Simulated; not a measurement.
# Pr6Hg2, r2SCAN: a self-consistent calculation at fixed positions

Program: an electronic-structure code (development build), plane waves with its own PAW datasets. The cell is a known structure type with other elements put in, at an estimated volume. It was generated, and needn't be a real material.

## Input

Lengths are in Å, energies in eV and positions fractional. Keys for the starting density, mixing and convergence are left out.

```yaml
crystal:
  lattice:
    - [6.171239, 0.0, 0.0]
    - [0.0, 6.171239, 0.0]
    - [0.0, 0.0, 6.171239]
  atoms:
    - { symbol: Pr, position: [0.25, 0.0, 0.5] }
    - { symbol: Pr, position: [0.5, 0.75, 0.0] }
    - { symbol: Pr, position: [0.75, 0.0, 0.5] }
    - { symbol: Pr, position: [0.5, 0.25, 0.0] }
    - { symbol: Pr, position: [0.0, 0.5, 0.75] }
    - { symbol: Pr, position: [0.0, 0.5, 0.25] }
    - { symbol: Hg, position: [0.0, 0.0, 0.0] }
    - { symbol: Hg, position: [0.5, 0.5, 0.5] }
kpoints:
  mp_grid: { grid: [3, 3, 3], shift: [0.0, 0.0, 0.0] }
magnetization:
  spin_polarized: false
scf:
  occupations: { method: fermi_dirac }
  lower_state_search: standard
hamiltonian:
  pseudopotentials: { kind: paw }
  xc: r2scan
basis:
  ecutwfc: 500
```

## Result

- Free energy: -69341.5599 eV per cell, -8667.6950 eV per atom (its zero depends on the PAW datasets)
- Energy extrapolated to zero smearing: -69340.6446 eV per cell
- Valence electrons: 118
- k-points at the start of the run: 14 (the crystal's symmetry wasn't imposed)
- Spin: not polarised

Electrons near each atom are the smooth valence density's integral over a sphere (radii in Å: Pr 1.40, Hg 1.40). The spheres may overlap, only waves up to 11 Å⁻¹ are summed, and the values aren't ionic charges.

| Atom | Electrons |
|---|---|
| Pr 1 | 10.50 |
| Pr 2 | 10.50 |
| Pr 3 | 10.50 |
| Pr 4 | 10.50 |
| Pr 5 | 10.50 |
| Pr 6 | 10.50 |
| Hg 7 | 18.67 |
| Hg 8 | 18.67 |

Long-wave Fourier components of the smooth valence density, as its integral over the cell times exp(-iG·r), in electrons:

| h k l | d, Å | Re | Im |
|---|---|---|---|
| 0 1 1 | 4.364 | 14.9 | 0.00 |
| 0 1 -1 | 4.364 | 14.9 | 0.00 |
| 1 0 1 | 4.364 | 14.9 | 0.00 |
| 1 0 -1 | 4.364 | 14.9 | 0.00 |
| 1 1 0 | 4.364 | 14.9 | 0.00 |
| 1 -1 0 | 4.364 | 14.9 | 0.00 |
| 0 0 2 | 3.086 | 37.7 | 0.00 |
| 0 2 0 | 3.086 | 37.7 | 0.00 |
| 2 0 0 | 3.086 | 37.7 | 0.00 |
| 0 1 2 | 2.760 | 19.4 | 0.00 |
| 0 1 -2 | 2.760 | 19.4 | 0.00 |
| 0 2 1 | 2.760 | -19.4 | 0.00 |
| 0 2 -1 | 2.760 | -19.4 | 0.00 |
| 1 0 2 | 2.760 | -19.4 | 0.00 |

This state isn't known to be the ground state.
